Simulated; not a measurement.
# O6W2, r2SCAN with spin-orbit coupling: a self-consistent calculation at fixed positions

Program: an electronic-structure code (development build), plane waves with its own PAW datasets. The cell is strained, with displaced atoms. It was generated, and needn't be a real material.

## Input

Lengths are in Å, energies in eV and positions fractional. Keys for the starting density, mixing and convergence are left out.

```yaml
crystal:
  lattice:
    - [5.79579344, -0.12731953, 0.01016107]
    - [-0.12731953, 5.47447356, -0.07514553]
    - [0.00684656, -0.05063333, 3.77397335]
  atoms:
    - { symbol: O, position: [0.25119726, 0.25099207, 0.47202448] }
    - { symbol: O, position: [0.75028493, 0.74494828, 0.52306896] }
    - { symbol: W, position: [0.25193711, 0.24961083, 0.92789089] }
    - { symbol: W, position: [0.75472223, 0.75160321, 0.07408657] }
    - { symbol: O, position: [0.002705, 0.00028711, 0.00030639] }
    - { symbol: O, position: [0.50019847, 0.00245722, 0.99471801] }
    - { symbol: O, position: [0.50330329, 0.49489652, 0.9972407] }
    - { symbol: O, position: [0.00032497, 0.50111401, 0.99795267] }
kpoints:
  mp_grid: { grid: [3, 4, 5], shift: [0.5, 0.0, 0.0] }
magnetization:
  noncollinear: true
  spin_orbit: true
scf:
  occupations: { method: fermi_dirac }
hamiltonian:
  pseudopotentials: { kind: paw_fr }
  xc: r2scan
basis:
  ecutwfc: 500
```

## Result

- Free energy: -24158.3432 eV per cell, -3019.7929 eV per atom (its zero depends on the PAW datasets)
- Energy extrapolated to zero smearing: -24158.3421 eV per cell
- Valence electrons: 64
- k-points at the start of the run: 31
- Spin: spinor wavefunctions, with every site's spin moment under 0.01 μB

Electrons near each atom are the smooth valence density's integral over a sphere (radii in Å: O 0.95, W 1.40). The spheres may overlap, only waves up to 11 Å⁻¹ are summed, and the values aren't ionic charges.

| Atom | Electrons |
|---|---|
| O 1 | 5.90 |
| O 2 | 5.92 |
| W 3 | 13.16 |
| W 4 | 13.17 |
| O 5 | 5.75 |
| O 6 | 5.64 |
| O 7 | 5.74 |
| O 8 | 5.66 |

Long-wave Fourier components of the smooth valence density, as the integral over the cell of the density times exp(-iG·r), in electrons:

| h k l | d, Å | Re | Im |
|---|---|---|---|
| 1 0 0 | 5.791 | 0.15 | 0.00 |
| 0 1 0 | 5.469 | -0.08 | -0.25 |
| 1 -1 0 | 4.069 | 28.4 | -0.96 |
| 1 1 0 | 3.889 | -27.8 | 0.46 |
| 0 0 1 | 3.773 | 25.7 | 0.06 |
| 1 0 1 | 3.165 | 5.34 | -0.36 |
| 1 0 -1 | 3.157 | -5.03 | 0.28 |
| 0 1 -1 | 3.146 | -4.92 | -0.21 |
| 0 1 1 | 3.067 | 5.30 | -0.27 |
| 2 0 0 | 2.896 | -4.69 | 0.32 |
| 1 -1 1 | 2.797 | 3.20 | -0.78 |
| 1 -1 -1 | 2.737 | 3.06 | -0.09 |
| 0 2 0 | 2.734 | -4.31 | -0.05 |
| 1 1 -1 | 2.732 | -3.06 | 0.35 |

This state isn't known to be the ground state.
